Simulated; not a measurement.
# Ca2Sb2Cu2, BLYP: a self-consistent calculation at fixed positions

Program: an electronic-structure code (development build), plane waves with its own PAW datasets. The cell is disordered. It was generated, and needn't be a real material.

## Input

Lengths are in Å, energies in eV and positions fractional. Keys for the starting density, mixing and convergence are left out.

```yaml
crystal:
  lattice:
    - [4.982506, 0.929967, -0.319164]
    - [-0.195863, 4.973147, 0.012964]
    - [-0.69045, 0.823273, 5.661223]
  atoms:
    - { symbol: Ca, position: [0.556843, 0.756083, 0.44511] }
    - { symbol: Ca, position: [0.140129, 0.608486, 0.785812] }
    - { symbol: Sb, position: [0.085714, 0.092254, 0.097203] }
    - { symbol: Sb, position: [0.875918, 0.184631, 0.570833] }
    - { symbol: Cu, position: [0.05402, 0.565952, 0.277556] }
    - { symbol: Cu, position: [0.618767, 0.89088, 0.943528] }
kpoints:
  mp_grid: { grid: [4, 4, 3], shift: [0.5, 0.0, 0.5] }
magnetization:
  spin_polarized: false
scf:
  occupations: { method: fermi_dirac }
  lower_state_search: "off"
hamiltonian:
  pseudopotentials: { kind: paw }
  xc: blyp
basis:
  ecutwfc: 420
```

## Result

- Free energy: -29916.5177 eV per cell, -4986.0863 eV per atom (its zero depends on the PAW datasets)
- Energy extrapolated to zero smearing: -29916.4821 eV per cell
- Valence electrons: 88
- k-points at the start of the run: 24
- Spin: not polarised

Electrons near each atom are the smooth valence density's integral over a sphere (radii in Å: Ca 1.40, Sb 1.40, Cu 1.40). The spheres may overlap, only waves up to 11 Å⁻¹ are summed, and the values aren't ionic charges.

| Atom | Electrons |
|---|---|
| Ca 1 | 8.60 |
| Ca 2 | 8.62 |
| Sb 3 | 13.23 |
| Sb 4 | 13.30 |
| Cu 5 | 18.54 |
| Cu 6 | 18.37 |

Long-wave Fourier components of the smooth valence density, as the integral over the cell of the density times exp(-iG·r), in electrons:

| h k l | d, Å | Re | Im |
|---|---|---|---|
| 0 0 1 | 5.605 | 6.50 | -7.75 |
| 1 0 0 | 4.945 | 20.2 | 5.02 |
| 0 1 0 | 4.848 | 6.73 | 12.6 |
| 1 0 -1 | 4.088 | 3.62 | 11.0 |
| 0 1 1 | 4.035 | 18.3 | 17.6 |
| 1 1 0 | 3.802 | -15.8 | -1.06 |
| 1 0 1 | 3.418 | -15.5 | -17.0 |
| 0 1 -1 | 3.384 | 13.6 | -3.35 |
| 1 -1 0 | 3.199 | -15.0 | 29.6 |
| 1 1 1 | 3.148 | -15.4 | 9.18 |
| 1 1 -1 | 3.146 | -13.4 | -5.95 |
| 1 -1 -1 | 3.105 | 17.1 | 0.61 |
| 0 0 2 | 2.803 | 5.02 | 5.15 |
| 1 0 -2 | 2.650 | -16.9 | 33.1 |

This state isn't known to be the ground state.
